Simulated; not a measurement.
# La6Sn14Co4, r2SCAN: a self-consistent calculation at fixed positions

Program: an electronic-structure code (development build), plane waves with its own PAW datasets. The cell is a crystal's, with a point defect. It was generated, and needn't be a real material.

## Input

Lengths are in Å, energies in eV and positions fractional. Keys for the starting density, mixing and convergence are left out.

```yaml
crystal:
  lattice:
    - [9.255902, 0.045844, 0.356098]
    - [2.245059, -14.273499, -0.14262]
    - [-0.178437, -0.077215, -4.706185]
  atoms:
    - { symbol: La, position: [0.107145, 0.637922, 0.024316] }
    - { symbol: La, position: [0.609214, 0.623739, 0.014318] }
    - { symbol: La, position: [0.406885, 0.354813, 0.992764] }
    - { symbol: La, position: [0.899346, 0.375735, 0.03428] }
    - { symbol: Sn, position: [0.053531, 0.821059, 0.525582] }
    - { symbol: Sn, position: [0.548898, 0.823282, 0.480139] }
    - { symbol: Sn, position: [0.463428, 0.179329, 0.44316] }
    - { symbol: Sn, position: [0.959078, 0.184994, 0.512204] }
    - { symbol: La, position: [0.244589, 0.998891, 0.512688] }
    - { symbol: La, position: [0.758309, 0.000392, 0.503516] }
    - { symbol: Sn, position: [0.999766, 0.992394, 0.974682] }
    - { symbol: Sn, position: [0.514952, 0.993863, 0.968869] }
    - { symbol: Sn, position: [0.141509, 0.426605, 0.490845] }
    - { symbol: Sn, position: [0.648607, 0.430237, 0.523467] }
    - { symbol: Sn, position: [0.342193, 0.557131, 0.511919] }
    - { symbol: Co, position: [0.862965, 0.560518, 0.484382] }
    - { symbol: Sn, position: [0.206878, 0.175566, 0.979816] }
    - { symbol: Sn, position: [0.677175, 0.182576, 0.969264] }
    - { symbol: Sn, position: [0.293928, 0.8245, 0.970529] }
    - { symbol: Sn, position: [0.794139, 0.82234, 0.975931] }
    - { symbol: Co, position: [0.178288, 0.255616, 0.524519] }
    - { symbol: Sn, position: [0.678364, 0.256185, 0.504632] }
    - { symbol: Co, position: [0.318319, 0.741702, 0.519679] }
    - { symbol: Co, position: [0.811027, 0.750792, 0.519116] }
kpoints:
  mp_grid: { grid: [2, 2, 4], shift: [0.5, 0.0, 0.0] }
magnetization:
  spin_polarized: false
scf:
  occupations: { method: fermi_dirac, width: 0.0428 }
  lower_state_search: "off"
hamiltonian:
  pseudopotentials: { kind: paw }
  xc: r2scan
basis:
  ecutwfc: 500
```

## Result

- Free energy: -142658.2888 eV per cell, -5944.0954 eV per atom (its zero depends on the PAW datasets)
- Energy extrapolated to zero smearing: -142658.2339 eV per cell
- Valence electrons: 330
- k-points at the start of the run: 8
- Spin: not polarised

Electrons near each atom are the smooth valence density's integral over a sphere (radii in Å: La 1.40, Sn 1.40, Co 1.39). The spheres may overlap, only waves up to 11 Å⁻¹ are summed, and the values aren't ionic charges.

| Atom | Electrons |
|---|---|
| La 1 | 8.10 |
| La 2 | 8.07 |
| La 3 | 8.19 |
| La 4 | 8.14 |
| Sn 5 | 12.35 |
| Sn 6 | 12.32 |
| Sn 7 | 12.51 |
| Sn 8 | 12.41 |
| La 9 | 8.23 |
| La 10 | 8.26 |
| Sn 11 | 12.26 |
| Sn 12 | 12.23 |
| Sn 13 | 12.38 |
| Sn 14 | 12.45 |
| Sn 15 | 12.34 |
| Co 16 | 16.16 |
| Sn 17 | 12.32 |
| Sn 18 | 12.58 |
| Sn 19 | 12.32 |
| Sn 20 | 12.32 |
| Co 21 | 16.86 |
| Sn 22 | 12.92 |
| Co 23 | 16.67 |
| Co 24 | 16.67 |

Long-wave Fourier components of the smooth valence density, as its integral over the cell times exp(-iG·r), in electrons:

| h k l | d, Å | Re | Im |
|---|---|---|---|
| 0 1 0 | 14.279 | 12.3 | 2.76 |
| 1 0 0 | 9.129 | 3.08 | -0.10 |
| 1 1 0 | 8.284 | -8.14 | 0.44 |
| 1 -1 0 | 7.210 | 0.23 | -4.24 |
| 0 2 0 | 7.139 | -47.1 | 4.33 |
| 1 2 0 | 6.091 | 2.81 | 7.89 |
| 1 -2 0 | 5.250 | 4.06 | 7.05 |
| 0 3 0 | 4.760 | -38.7 | 4.28 |
| 0 0 1 | 4.694 | -67.7 | 12.8 |
| 2 0 0 | 4.564 | -30.9 | -2.66 |
| 2 1 0 | 4.553 | -27.3 | -16.7 |
| 1 3 0 | 4.511 | 2.04 | -0.15 |
| 0 1 1 | 4.502 | 32.1 | 4.04 |
| 0 1 -1 | 4.417 | 38.5 | -11.7 |

This state isn't known to be the ground state.
